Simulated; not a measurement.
# KMgF3, PBE: a self-consistent calculation at fixed positions

Program: an electronic-structure code (development build), plane waves with its own PAW datasets. The cell is strained, with displaced atoms. It was generated, and needn't be a real material.

## Input

Lengths are in Å, energies in eV and positions fractional. Keys for the starting density, mixing and convergence are left out.

```yaml
crystal:
  lattice:
    - [4.092902, -0.025485, -0.153197]
    - [-0.025485, 3.976223, 0.070623]
    - [-0.153197, 0.070623, 4.004335]
  atoms:
    - { symbol: K, position: [0.514068, 0.482794, 0.500138] }
    - { symbol: Mg, position: [0.997346, 0.025851, 0.987687] }
    - { symbol: F, position: [0.506399, 0.967165, 0.022885] }
    - { symbol: F, position: [0.976192, 0.50921, 0.992496] }
    - { symbol: F, position: [0.986006, 0.020008, 0.523415] }
kpoints:
  mp_grid: { grid: [5, 5, 5], shift: [0.0, 0.0, 0.5] }
magnetization:
  spin_polarized: false
scf:
  occupations: { method: fermi_dirac }
  lower_state_search: "off"
hamiltonian:
  pseudopotentials: { kind: paw }
  xc: pbe
basis:
  ecutwfc: 420
```

## Result

- Free energy: -5894.4415 eV per cell, -1178.8883 eV per atom (its zero depends on the PAW datasets)
- Energy extrapolated to zero smearing: -5894.4415 eV per cell
- Valence electrons: 40
- k-points at the start of the run: 63
- Spin: not polarised

Electrons near each atom are the smooth valence density's integral over a sphere (radii in Å: K 1.40, Mg 1.40, F 0.96). The spheres may overlap, only waves up to 11 Å⁻¹ are summed, and the values aren't ionic charges.

| Atom | Electrons |
|---|---|
| K 1 | 7.87 |
| Mg 2 | 9.87 |
| F 3 | 6.74 |
| F 4 | 6.76 |
| F 5 | 6.76 |

Long-wave Fourier components of the smooth valence density, as its integral over the cell times exp(-iG·r), in electrons:

| h k l | d, Å | Re | Im |
|---|---|---|---|
| 1 0 0 | 4.084 | 7.77 | 2.44 |
| 0 0 1 | 3.994 | 7.79 | 0.95 |
| 0 1 0 | 3.974 | 7.57 | -1.09 |
| 1 0 -1 | 2.969 | 6.64 | -2.18 |
| 0 1 1 | 2.867 | 6.51 | 1.81 |
| 1 -1 0 | 2.863 | 6.32 | 1.66 |
| 1 1 0 | 2.833 | 6.35 | -2.50 |
| 0 1 -1 | 2.769 | 5.71 | 1.12 |
| 1 0 1 | 2.754 | 6.16 | 2.57 |
| 1 -1 -1 | 2.418 | -11.6 | -0.56 |
| 1 1 -1 | 2.341 | -11.5 | -3.66 |
| 1 1 1 | 2.281 | -11.0 | -0.38 |
| 1 -1 1 | 2.246 | -10.6 | 2.58 |
| 2 0 0 | 2.042 | 20.9 | 1.26 |

This state isn't known to be the ground state.
